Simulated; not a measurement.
# KIr4O8, PBE: a self-consistent calculation at fixed positions

Program: an electronic-structure code (development build), plane waves with its own PAW datasets. The cell is strained, with displaced atoms. It was generated, and needn't be a real material.

## Input

Lengths are in Å, energies in eV and positions fractional. Keys for the starting density, mixing and convergence are left out.

```yaml
crystal:
  lattice:
    - [0.007174, 0.013324, 3.150262]
    - [4.919443, -4.915334, 1.56532]
    - [4.744943, 4.748009, -1.54243]
  atoms:
    - { symbol: K, position: [0.513527, 0.972913, 0.02136] }
    - { symbol: Ir, position: [0.139419, 0.1997, 0.515845] }
    - { symbol: Ir, position: [0.3193, 0.485092, 0.18052] }
    - { symbol: Ir, position: [0.838481, 0.811427, 0.492532] }
    - { symbol: Ir, position: [0.647753, 0.518469, 0.79745] }
    - { symbol: O, position: [0.51361, 0.296923, 0.360754] }
    - { symbol: O, position: [0.853028, 0.609404, 0.292256] }
    - { symbol: O, position: [0.471292, 0.691368, 0.647736] }
    - { symbol: O, position: [0.192848, 0.38527, 0.690007] }
    - { symbol: O, position: [0.810561, 0.064066, 0.647266] }
    - { symbol: O, position: [0.897248, 0.370735, 0.038738] }
    - { symbol: O, position: [0.214912, 0.937086, 0.372176] }
    - { symbol: O, position: [0.150959, 0.643011, 0.963272] }
kpoints:
  mp_grid: { grid: [6, 3, 3], shift: [0.5, 0.5, 0.5] }
magnetization:
  spin_polarized: false
scf:
  occupations: { method: fermi_dirac }
  lower_state_search: "off"
hamiltonian:
  pseudopotentials: { kind: paw }
  xc: pbe
basis:
  ecutwfc: 420
```

## Result

- Free energy: -53803.2845 eV per cell, -4138.7142 eV per atom (its zero depends on the PAW datasets)
- Energy extrapolated to zero smearing: -53803.1812 eV per cell
- Valence electrons: 125
- k-points at the start of the run: 27
- Spin: not polarised

Electrons near each atom are the smooth valence density's integral over a sphere (radii in Å: K 1.40, Ir 1.40, O 0.95). The spheres may overlap, only waves up to 11 Å⁻¹ are summed, and the values aren't ionic charges.

| Atom | Electrons |
|---|---|
| K 1 | 7.84 |
| Ir 2 | 16.97 |
| Ir 3 | 17.66 |
| Ir 4 | 16.61 |
| Ir 5 | 17.78 |
| O 6 | 5.92 |
| O 7 | 5.88 |
| O 8 | 6.21 |
| O 9 | 5.98 |
| O 10 | 5.75 |
| O 11 | 5.92 |
| O 12 | 5.79 |
| O 13 | 5.84 |

Long-wave Fourier components of the smooth valence density, as its integral over the cell times exp(-iG·r), in electrons:

| h k l | d, Å | Re | Im |
|---|---|---|---|
| 0 1 0 | 6.956 | -21.2 | 1.30 |
| 0 0 1 | 6.720 | -18.4 | 0.80 |
| 0 1 -1 | 4.836 | -19.9 | 3.09 |
| 0 1 1 | 4.830 | -21.3 | 1.29 |
| 0 2 0 | 3.478 | 9.42 | 2.18 |
| 0 0 2 | 3.360 | 8.05 | -5.41 |
| 0 2 -1 | 3.091 | 17.8 | 1.01 |
| 0 2 1 | 3.087 | 33.8 | -0.48 |
| 0 1 -2 | 3.027 | 31.0 | -1.24 |
| 0 1 2 | 3.024 | 19.9 | 1.97 |
| 1 0 0 | 3.003 | 0.78 | -1.95 |
| 1 1 0 | 2.999 | -5.65 | 0.72 |
| 1 0 -1 | 2.991 | -0.29 | 0.16 |
| 1 1 -1 | 2.988 | -7.56 | -3.38 |

This state isn't known to be the ground state.
